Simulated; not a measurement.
# Nb4C2Se2, PBE: a self-consistent calculation at fixed positions

Program: an electronic-structure code (development build), plane waves with its own PAW datasets. The cell is a known structure type with other elements put in, then strained and with its atoms displaced. It was generated, and needn't be a real material.

## Input

Lengths are in Å, energies in eV and positions fractional. Keys for the starting density, mixing and convergence are left out.

```yaml
crystal:
  lattice:
    - [1.708956, 2.86783, -0.015853]
    - [-1.669619, 2.845119, 0.011439]
    - [-0.095223, -0.008891, 11.591646]
  atoms:
    - { symbol: Nb, position: [0.330961, 0.252902, 0.095908] }
    - { symbol: Nb, position: [0.640922, 0.695284, 0.614944] }
    - { symbol: Nb, position: [0.411688, 0.311476, 0.396191] }
    - { symbol: Nb, position: [0.58923, 0.66354, 0.886795] }
    - { symbol: C, position: [0.077813, 0.955059, 0.011908] }
    - { symbol: C, position: [0.971884, 0.925432, 0.513702] }
    - { symbol: Se, position: [0.648295, 0.668281, 0.243439] }
    - { symbol: Se, position: [0.312541, 0.256401, 0.745962] }
kpoints:
  mp_grid: { grid: [6, 6, 2], shift: [0.5, 0.5, 0.5] }
magnetization:
  spin_polarized: false
scf:
  occupations: { method: fermi_dirac }
  lower_state_search: "off"
hamiltonian:
  pseudopotentials: { kind: paw }
  xc: pbe
basis:
  ecutwfc: 420
```

## Result

- Free energy: -29649.6752 eV per cell, -3706.2094 eV per atom (its zero depends on the PAW datasets)
- Energy extrapolated to zero smearing: -29649.6078 eV per cell
- Valence electrons: 92
- k-points at the start of the run: 36
- Spin: not polarised

Electrons near each atom are the smooth valence density's integral over a sphere (radii in Å: Nb 1.40, C 1.06, Se 1.40). The spheres may overlap, only waves up to 11 Å⁻¹ are summed, and the values aren't ionic charges.

| Atom | Electrons |
|---|---|
| Nb 1 | 12.01 |
| Nb 2 | 11.98 |
| Nb 3 | 11.54 |
| Nb 4 | 11.69 |
| C 5 | 4.10 |
| C 6 | 3.92 |
| Se 7 | 15.61 |
| Se 8 | 15.94 |

Long-wave Fourier components of the smooth valence density, as its integral over the cell times exp(-iG·r), in electrons:

| h k l | d, Å | Re | Im |
|---|---|---|---|
| 0 0 1 | 11.591 | 0.70 | 1.79 |
| 0 0 2 | 5.795 | -11.8 | -2.71 |
| 0 0 3 | 3.864 | 0.90 | -1.88 |
| 1 0 0 | 2.925 | -24.8 | -2.62 |
| 0 0 4 | 2.898 | 2.40 | 0.54 |
| 0 1 0 | 2.890 | -9.35 | -0.44 |
| 1 1 0 | 2.856 | -19.9 | -6.75 |
| 1 0 -1 | 2.846 | -7.00 | -5.15 |
| 1 0 1 | 2.826 | 7.59 | -2.94 |
| 0 1 1 | 2.813 | 5.75 | 1.97 |
| 0 1 -1 | 2.796 | -3.96 | -3.41 |
| 1 1 -1 | 2.774 | 0.06 | -1.54 |
| 1 1 1 | 2.772 | -1.69 | -9.04 |
| 1 0 -2 | 2.627 | 10.3 | 2.25 |

This state isn't known to be the ground state.
